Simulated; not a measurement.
# Ge3Pd3Fe3, RPBE: a self-consistent calculation at fixed positions

Program: an electronic-structure code (development build), plane waves with its own PAW datasets. The cell is a known structure type with other elements put in, then strained and with its atoms displaced. It was generated, and needn't be a real material.

## Input

Lengths are in Å, energies in eV and positions fractional. Keys for the starting density, mixing and convergence are left out.

```yaml
crystal:
  lattice:
    - [3.252619, 5.644207, 0.002384]
    - [-3.220787, 5.625829, -0.038098]
    - [0.021811, -0.01111, 3.529415]
  atoms:
    - { symbol: Ge, position: [0.356269, 0.336001, 0.043646] }
    - { symbol: Ge, position: [0.688868, 0.650347, 0.990501] }
    - { symbol: Ge, position: [0.03635, 0.949855, 0.445707] }
    - { symbol: Pd, position: [0.298566, 0.711358, 0.982017] }
    - { symbol: Pd, position: [0.71233, 0.017712, 0.989096] }
    - { symbol: Pd, position: [0.976003, 0.269901, 0.974499] }
    - { symbol: Fe, position: [0.584224, 0.378395, 0.513922] }
    - { symbol: Fe, position: [0.449892, 0.962877, 0.519584] }
    - { symbol: Fe, position: [0.999673, 0.57333, 0.513673] }
kpoints:
  mp_grid: { grid: [3, 3, 5], shift: [0.5, 0.0, 0.0] }
magnetization:
  spin_polarized: false
scf:
  occupations: { method: fermi_dirac }
  lower_state_search: "off"
hamiltonian:
  pseudopotentials: { kind: paw }
  xc: rpbe
basis:
  ecutwfc: 420
```

## Result

- Free energy: -47297.1811 eV per cell, -5255.2423 eV per atom (its zero depends on the PAW datasets)
- Energy extrapolated to zero smearing: -47296.9322 eV per cell
- Valence electrons: 144
- k-points at the start of the run: 23
- Spin: not polarised

Electrons near each atom are the smooth valence density's integral over a sphere (radii in Å: Ge 1.40, Pd 1.40, Fe 1.40). The spheres may overlap, only waves up to 11 Å⁻¹ are summed, and the values aren't ionic charges.

| Atom | Electrons |
|---|---|
| Ge 1 | 13.63 |
| Ge 2 | 13.60 |
| Ge 3 | 13.33 |
| Pd 4 | 17.78 |
| Pd 5 | 17.74 |
| Pd 6 | 17.56 |
| Fe 7 | 15.69 |
| Fe 8 | 15.53 |
| Fe 9 | 15.56 |

Long-wave Fourier components of the smooth valence density, as its integral over the cell times exp(-iG·r), in electrons:

| h k l | d, Å | Re | Im |
|---|---|---|---|
| 1 1 0 | 5.635 | 4.30 | 3.28 |
| 1 0 0 | 5.627 | -4.84 | 4.48 |
| 0 1 0 | 5.599 | -1.26 | 0.90 |
| 0 0 1 | 3.529 | 12.3 | 2.38 |
| 2 1 0 | 3.257 | 1.26 | -16.6 |
| 1 2 0 | 3.241 | 6.85 | 0.51 |
| 1 -1 0 | 3.236 | -9.11 | 3.22 |
| 0 1 -1 | 3.005 | -3.24 | -2.22 |
| 1 0 1 | 3.000 | -7.05 | 1.71 |
| 1 1 -1 | 3.000 | -2.71 | -0.29 |
| 1 1 1 | 2.982 | 6.15 | -5.22 |
| 1 0 -1 | 2.979 | -0.62 | 5.11 |
| 0 1 1 | 2.967 | -5.48 | -6.30 |
| 2 2 0 | 2.817 | 8.88 | 5.27 |

This state isn't known to be the ground state.
